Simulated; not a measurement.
# Ta2I4O2, r2SCAN: a self-consistent calculation at fixed positions

Program: an electronic-structure code (development build), plane waves with its own PAW datasets. The cell is disordered. It was generated, and needn't be a real material.

## Input

Lengths are in Å, energies in eV and positions fractional. Keys for the starting density, mixing and convergence are left out.

```yaml
crystal:
  lattice:
    - [5.456391, 0.521313, -0.556533]
    - [0.915392, 6.570537, 0.059198]
    - [0.418904, -0.053235, 6.587135]
  atoms:
    - { symbol: Ta, position: [0.339401, 0.2398, 0.226939] }
    - { symbol: Ta, position: [0.294457, 0.749783, 0.422768] }
    - { symbol: I, position: [0.303703, 0.807872, 0.920267] }
    - { symbol: I, position: [0.855374, 0.641266, 0.095705] }
    - { symbol: I, position: [0.320213, 0.249678, 0.732389] }
    - { symbol: I, position: [0.811503, 0.368067, 0.487666] }
    - { symbol: O, position: [0.680669, 0.008689, 0.535844] }
    - { symbol: O, position: [0.877088, 0.713687, 0.657612] }
kpoints:
  mp_grid: { grid: [4, 3, 3], shift: [0.0, 0.0, 0.0] }
magnetization:
  spin_polarized: false
scf:
  occupations: { method: tetrahedron }
  lower_state_search: "off"
hamiltonian:
  pseudopotentials: { kind: paw }
  xc: r2scan
basis:
  ecutwfc: 500
```

## Result

- Free energy: -51120.6946 eV per cell, -6390.0868 eV per atom (its zero depends on the PAW datasets)
- Valence electrons: 106
- k-points at the start of the run: 19
- Spin: not polarised

Electrons near each atom are the smooth valence density's integral over a sphere (radii in Å: Ta 1.40, I 1.40, O 0.95). The spheres may overlap, only waves up to 11 Å⁻¹ are summed, and the values aren't ionic charges.

| Atom | Electrons |
|---|---|
| Ta 1 | 10.54 |
| Ta 2 | 10.46 |
| I 3 | 15.03 |
| I 4 | 14.98 |
| I 5 | 15.01 |
| I 6 | 14.89 |
| O 7 | 5.29 |
| O 8 | 5.29 |

Long-wave Fourier components of the smooth valence density, as the integral over the cell of the density times exp(-iG·r), in electrons:

| h k l | d, Å | Re | Im |
|---|---|---|---|
| 0 0 1 | 6.595 | -7.78 | 2.70 |
| 0 1 0 | 6.456 | -9.05 | 4.90 |
| 1 0 0 | 5.358 | -3.11 | -11.1 |
| 1 1 0 | 4.687 | -15.3 | -5.41 |
| 0 1 1 | 4.658 | 4.96 | 26.1 |
| 0 1 -1 | 4.570 | -1.55 | 11.2 |
| 1 0 -1 | 4.247 | -8.17 | -9.09 |
| 1 0 1 | 4.075 | 8.40 | -16.6 |
| 1 1 -1 | 3.862 | -6.61 | 0.19 |
| 1 1 1 | 3.779 | -12.2 | -1.01 |
| 1 -1 0 | 3.723 | -10.3 | -23.3 |
| 1 -1 -1 | 3.300 | 11.4 | -11.8 |
| 0 0 2 | 3.297 | 9.03 | -3.80 |
| 0 2 0 | 3.228 | -34.7 | 3.85 |

This state isn't known to be the ground state.
